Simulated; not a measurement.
# Cu2Cr2O8, PBE +U: a self-consistent calculation at fixed positions

Program: an electronic-structure code (development build), plane waves with its own PAW datasets. The cell is a known structure type with other elements put in, at an estimated volume. It was generated, and needn't be a real material.

## Input

Lengths are in Å, energies in eV and positions fractional. Keys for the starting density, mixing and convergence are left out.

```yaml
crystal:
  lattice:
    - [2.69171098, 4.13522379, 0.0]
    - [2.69171098, -4.13522379, 0.0]
    - [0.0, 0.0, -6.56667661]
  atoms:
    - { symbol: Cu, position: [0.0, 0.0, 0.0] }
    - { symbol: Cu, position: [0.0, 0.0, 0.5] }
    - { symbol: Cr, position: [0.355, 0.645, 0.75] }
    - { symbol: Cr, position: [0.645, 0.355, 0.25] }
    - { symbol: O, position: [0.24, 0.76, 0.97] }
    - { symbol: O, position: [0.76, 0.24, 0.47] }
    - { symbol: O, position: [0.76, 0.24, 0.03] }
    - { symbol: O, position: [0.24, 0.76, 0.53] }
    - { symbol: O, position: [0.24, 0.28, 0.75] }
    - { symbol: O, position: [0.76, 0.72, 0.25] }
    - { symbol: O, position: [0.28, 0.24, 0.25] }
    - { symbol: O, position: [0.72, 0.76, 0.75] }
kpoints:
  mp_grid: { grid: [4, 4, 3], shift: [0.0, 0.0, 0.0] }
magnetization:
  spin_polarized: true
scf:
  occupations: { method: fermi_dirac }
hamiltonian:
  pseudopotentials: { kind: paw }
  xc: pbe
  hubbard:
    projectors: all-electron-ortho-atomic
    sites:
      - { species: Cr, l: d, u_eff: 2.13 }
      - { species: Cu, l: d, u_eff: 4.76 }
basis:
  ecutwfc: 420
```

## Result

- Free energy: -24533.5614 eV per cell, -2044.4634 eV per atom (its zero depends on the PAW datasets)
- Energy extrapolated to zero smearing: -24533.5523 eV per cell
- Valence electrons: 114
- k-points at the start of the run: 26 (the crystal's symmetry wasn't imposed)
- Spin: collinear
- Total spin moment of the cell: about 0.0 μB

Electrons near each atom are the smooth valence density's integral over a sphere (radii in Å: Cu 1.40, Cr 1.40, O 0.95). The spheres may overlap, only waves up to 11 Å⁻¹ are summed, and the values aren't ionic charges. The spin moments are the program's own, from other spheres that don't overlap.

| Atom | Electrons | Spin moment, μB |
|---|---|---|
| Cu 1 | 18.54 | 0.63 |
| Cu 2 | 18.54 | -0.63 |
| Cr 3 | 16.09 | 0.00 |
| Cr 4 | 16.09 | 0.00 |
| O 5 | 5.60 | 0.06 |
| O 6 | 5.60 | -0.06 |
| O 7 | 5.60 | 0.06 |
| O 8 | 5.60 | -0.06 |
| O 9 | 5.70 | 0.00 |
| O 10 | 5.70 | 0.00 |
| O 11 | 5.70 | 0.00 |
| O 12 | 5.70 | 0.00 |

Long-wave Fourier components of the smooth valence density, as its integral over the cell times exp(-iG·r), in electrons:

| h k l | d, Å | Re | Im |
|---|---|---|---|
| 0 1 0 | 4.512 | 19.2 | 0.00 |
| 1 0 0 | 4.512 | 19.2 | 0.00 |
| 1 -1 0 | 4.135 | 26.2 | 0.00 |
| 0 1 1 | 3.719 | -20.1 | 0.00 |
| 0 1 -1 | 3.719 | 20.1 | 0.00 |
| 1 0 1 | 3.719 | 20.1 | 0.00 |
| 1 0 -1 | 3.719 | -20.1 | 0.00 |
| 1 -1 1 | 3.499 | -23.6 | 0.00 |
| 1 -1 -1 | 3.499 | 23.6 | 0.00 |
| 0 0 2 | 3.283 | 9.15 | 0.00 |
| 1 1 0 | 2.692 | 44.3 | 0.00 |
| 0 1 2 | 2.655 | 39.5 | 0.00 |
| 0 1 -2 | 2.655 | 39.5 | 0.00 |
| 1 0 2 | 2.655 | 39.5 | 0.00 |

This state isn't known to be the ground state.
